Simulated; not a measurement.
# B4Ca2RbCl, r2SCAN: a self-consistent calculation at fixed positions

Program: an electronic-structure code (development build), plane waves with its own PAW datasets. The cell is a stack of two films. It was generated, and needn't be a real material.

## Input

Lengths are in Å, energies in eV and positions fractional. Keys for the starting density, mixing and convergence are left out.

```yaml
crystal:
  lattice:
    - [3.694216, -0.013122, 0.050537]
    - [0.012198, -3.477502, 0.01433]
    - [0.130721, -0.039876, 9.527732]
  atoms:
    - { symbol: B, position: [0.242214, 0.900019, 0.1367] }
    - { symbol: B, position: [0.22722, 0.402343, 0.412493] }
    - { symbol: B, position: [0.228596, 0.400753, 0.228865] }
    - { symbol: B, position: [0.235395, 0.889327, 0.500079] }
    - { symbol: Ca, position: [0.743371, 0.405915, 0.045672] }
    - { symbol: Ca, position: [0.746316, 0.883062, 0.321211] }
    - { symbol: Rb, position: [0.591833, 0.368019, 0.67367] }
    - { symbol: Cl, position: [0.078136, 0.887123, 0.880361] }
kpoints:
  mp_grid: { grid: [5, 5, 2], shift: [0.0, 0.5, 0.0] }
magnetization:
  spin_polarized: false
scf:
  occupations: { method: fermi_dirac }
  lower_state_search: "off"
hamiltonian:
  pseudopotentials: { kind: paw }
  xc: r2scan
basis:
  ecutwfc: 500
```

## Result

- Free energy: -8631.1576 eV per cell, -1078.8947 eV per atom (its zero depends on the PAW datasets)
- Energy extrapolated to zero smearing: -8631.1004 eV per cell
- Valence electrons: 48
- k-points at the start of the run: 26
- Spin: not polarised

Electrons near each atom are the smooth valence density's integral over a sphere (radii in Å: B 1.15, Ca 1.40, Rb 1.40, Cl 1.28). The spheres may overlap, only waves up to 11 Å⁻¹ are summed, and the values aren't ionic charges.

| Atom | Electrons |
|---|---|
| B 1 | 2.73 |
| B 2 | 2.90 |
| B 3 | 2.99 |
| B 4 | 2.64 |
| Ca 5 | 8.76 |
| Ca 6 | 8.87 |
| Rb 7 | 7.59 |
| Cl 8 | 6.31 |

Long-wave Fourier components of the smooth valence density, as its integral over the cell times exp(-iG·r), in electrons:

| h k l | d, Å | Re | Im |
|---|---|---|---|
| 0 0 1 | 9.525 | 2.82 | -5.71 |
| 0 0 2 | 4.762 | -0.97 | 0.98 |
| 1 0 0 | 3.693 | -0.07 | 6.80 |
| 0 1 0 | 3.477 | -0.75 | -0.01 |
| 1 0 1 | 3.475 | 6.84 | 1.19 |
| 1 0 -1 | 3.412 | 1.38 | 3.75 |
| 0 1 1 | 3.275 | 0.74 | -3.64 |
| 0 1 -1 | 3.258 | -5.82 | 1.07 |
| 0 0 3 | 3.175 | 8.25 | -1.80 |
| 1 0 2 | 2.958 | 3.72 | 5.35 |
| 1 0 -2 | 2.881 | 0.39 | -6.32 |
| 0 1 2 | 2.819 | -10.9 | 6.48 |
| 0 1 -2 | 2.797 | 4.34 | -10.2 |
| 1 1 0 | 2.540 | 5.05 | 1.08 |

This state isn't known to be the ground state.
